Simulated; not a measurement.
# Pd4S8, a composed functional: a self-consistent calculation at fixed positions

Program: an electronic-structure code (development build), plane waves with its own PAW datasets. The cell is a known structure type with other elements put in, at an estimated volume. It was generated, and needn't be a real material.

## Input

Lengths are in Å, energies in eV and positions fractional. Keys for the starting density, mixing and convergence are left out.

```yaml
crystal:
  lattice:
    - [5.50570429, 0.0, 0.0]
    - [0.0, 5.62279992, 0.0]
    - [0.0, 0.0, 7.37319847]
  atoms:
    - { symbol: Pd, position: [0.0, 0.0, 0.0] }
    - { symbol: Pd, position: [0.5, 0.0, 0.5] }
    - { symbol: Pd, position: [0.5, 0.5, 0.0] }
    - { symbol: Pd, position: [0.0, 0.5, 0.5] }
    - { symbol: S, position: [0.11125, 0.11799, 0.40573] }
    - { symbol: S, position: [0.38875, 0.88201, 0.90573] }
    - { symbol: S, position: [0.61125, 0.38201, 0.59427] }
    - { symbol: S, position: [0.88875, 0.61799, 0.09427] }
    - { symbol: S, position: [0.88875, 0.88201, 0.59427] }
    - { symbol: S, position: [0.61125, 0.11799, 0.09427] }
    - { symbol: S, position: [0.38875, 0.61799, 0.40573] }
    - { symbol: S, position: [0.11125, 0.38201, 0.90573] }
kpoints:
  mp_grid: { grid: [3, 3, 3], shift: [0.0, 0.0, 0.0] }
magnetization:
  spin_polarized: false
scf:
  occupations: { method: fermi_dirac, width: 0.0256 }
  lower_state_search: "off"
hamiltonian:
  pseudopotentials: { kind: paw }
  xc: { exchange: slater, correlation: pbe }
basis:
  ecutwfc: 420
```

## Result

- Free energy: -33998.0918 eV per cell, -2833.1743 eV per atom (its zero depends on the PAW datasets)
- Energy extrapolated to zero smearing: -33998.0890 eV per cell
- Valence electrons: 120
- k-points at the start of the run: 8
- Spin: not polarised

Electrons near each atom are the smooth valence density's integral over a sphere (radii in Å: Pd 1.40, S 1.32). The spheres may overlap, only waves up to 11 Å⁻¹ are summed, and the values aren't ionic charges.

| Atom | Electrons |
|---|---|
| Pd 1 | 17.48 |
| Pd 2 | 17.48 |
| Pd 3 | 17.48 |
| Pd 4 | 17.48 |
| S 5 | 5.26 |
| S 6 | 5.26 |
| S 7 | 5.26 |
| S 8 | 5.26 |
| S 9 | 5.26 |
| S 10 | 5.26 |
| S 11 | 5.26 |
| S 12 | 5.26 |

Long-wave Fourier components of the smooth valence density, as its integral over the cell times exp(-iG·r), in electrons:

| h k l | d, Å | Re | Im |
|---|---|---|---|
| 0 0 2 | 3.687 | 62.9 | 0.00 |
| 1 1 1 | 3.471 | 39.7 | 0.00 |
| 1 1 -1 | 3.471 | 39.7 | 0.00 |
| 1 -1 1 | 3.471 | 39.7 | 0.00 |
| 1 -1 -1 | 3.471 | 39.7 | 0.00 |
| 1 0 2 | 3.063 | 12.0 | 0.00 |
| 1 0 -2 | 3.063 | -12.0 | 0.00 |
| 0 2 0 | 2.811 | 45.5 | 0.00 |
| 2 0 0 | 2.753 | 46.1 | 0.00 |
| 1 1 2 | 2.690 | 7.64 | 0.00 |
| 1 1 -2 | 2.690 | -7.64 | 0.00 |
| 1 -1 2 | 2.690 | -7.64 | 0.00 |
| 1 -1 -2 | 2.690 | 7.64 | 0.00 |
| 0 2 1 | 2.627 | -8.50 | 0.00 |

This state isn't known to be the ground state.
